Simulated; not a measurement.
# Mn2Ti2O6, PBE +U: a self-consistent calculation at fixed positions

Program: an electronic-structure code (development build), plane waves with its own PAW datasets. The cell matches entry 9005866 of the Crystallography Open Database, at 0.966 times its volume per atom.

## Input

Lengths are in Å, energies in eV and positions fractional. Keys for the starting density, mixing and convergence are left out.

```yaml
crystal:
  lattice:
    - [2.57236399, 1.48515101, 4.51378961]
    - [-2.57236399, 1.48515101, 4.51378961]
    - [0.0, -2.97031191, 4.51378961]
  atoms:
    - { symbol: Mn, position: [0.27616, 0.27616, 0.27616], spin: 1.1 }
    - { symbol: Mn, position: [0.77616, 0.77616, 0.77616], spin: -1.1 }
    - { symbol: Ti, position: [0.0, 0.0, 0.0], spin: 3.93 }
    - { symbol: Ti, position: [0.5, 0.5, 0.5], spin: -3.93 }
    - { symbol: O, position: [0.1235, 0.346, 0.7207] }
    - { symbol: O, position: [0.7207, 0.1235, 0.346] }
    - { symbol: O, position: [0.346, 0.7207, 0.1235] }
    - { symbol: O, position: [0.2207, 0.846, 0.6235] }
    - { symbol: O, position: [0.846, 0.6235, 0.2207] }
    - { symbol: O, position: [0.6235, 0.2207, 0.846] }
kpoints:
  mp_grid: { grid: [4, 4, 4], shift: [0.0, 0.0, 0.0] }
magnetization:
  spin_polarized: true
scf:
  occupations: { method: fermi_dirac, width: 0.105 }
hamiltonian:
  pseudopotentials: { kind: paw }
  xc: pbe
  hubbard:
    projectors: all-electron-ortho-atomic
    sites:
      - { species: Mn, l: d, u_eff: 5.18 }
      - { species: Ti, l: d, u_eff: 2.42 }
total_charge: 1
basis:
  ecutwfc: 420
```

## Result

- Free energy: -16215.0557 eV per cell, -1621.5056 eV per atom (its zero depends on the PAW datasets)
- Valence electrons: 89
- Spin: collinear
- Total spin moment of the cell: about -9.0 μB

Electrons near each atom are the smooth valence density's integral over a sphere (radii in Å: Mn 1.40, Ti 1.40, O 0.95). The spheres may overlap, only waves up to 11 Å⁻¹ are summed, and the values aren't ionic charges. The spin moments are the program's own, from other spheres that don't overlap.

| Atom | Electrons | Spin moment, μB |
|---|---|---|
| Mn 1 | 14.10 | -4.04 |
| Mn 2 | 14.10 | -4.04 |
| Ti 3 | 12.08 | -0.05 |
| Ti 4 | 12.08 | -0.05 |
| O 5 | 5.74 | 0.07 |
| O 6 | 5.74 | 0.07 |
| O 7 | 5.74 | 0.07 |
| O 8 | 5.74 | 0.07 |
| O 9 | 5.74 | 0.07 |
| O 10 | 5.74 | 0.07 |

Long-wave Fourier components of the smooth valence density, as its integral over the cell times exp(-iG·r), in electrons:

| h k l | d, Å | Re | Im |
|---|---|---|---|
| 1 0 1 | 3.722 | -0.22 | 9.69 |
| 0 1 1 | 3.722 | -0.22 | 9.69 |
| 1 1 0 | 3.722 | -0.22 | 9.69 |
| 1 1 2 | 2.696 | 23.9 | -13.2 |
| 2 1 1 | 2.696 | 23.9 | -13.2 |
| 1 2 1 | 2.696 | 23.9 | -13.2 |
| 1 -1 0 | 2.572 | 20.2 | 0.00 |
| 0 1 -1 | 2.572 | 20.2 | 0.00 |
| 1 0 -1 | 2.572 | 20.2 | 0.00 |
| 2 2 2 | 2.257 | -13.7 | -0.40 |
| 1 0 2 | 2.235 | -14.7 | -5.88 |
| 0 1 2 | 2.235 | 14.7 | 5.88 |
| 0 2 1 | 2.235 | -14.7 | -5.88 |
| 2 0 1 | 2.235 | 14.7 | 5.88 |

This state isn't known to be the ground state.
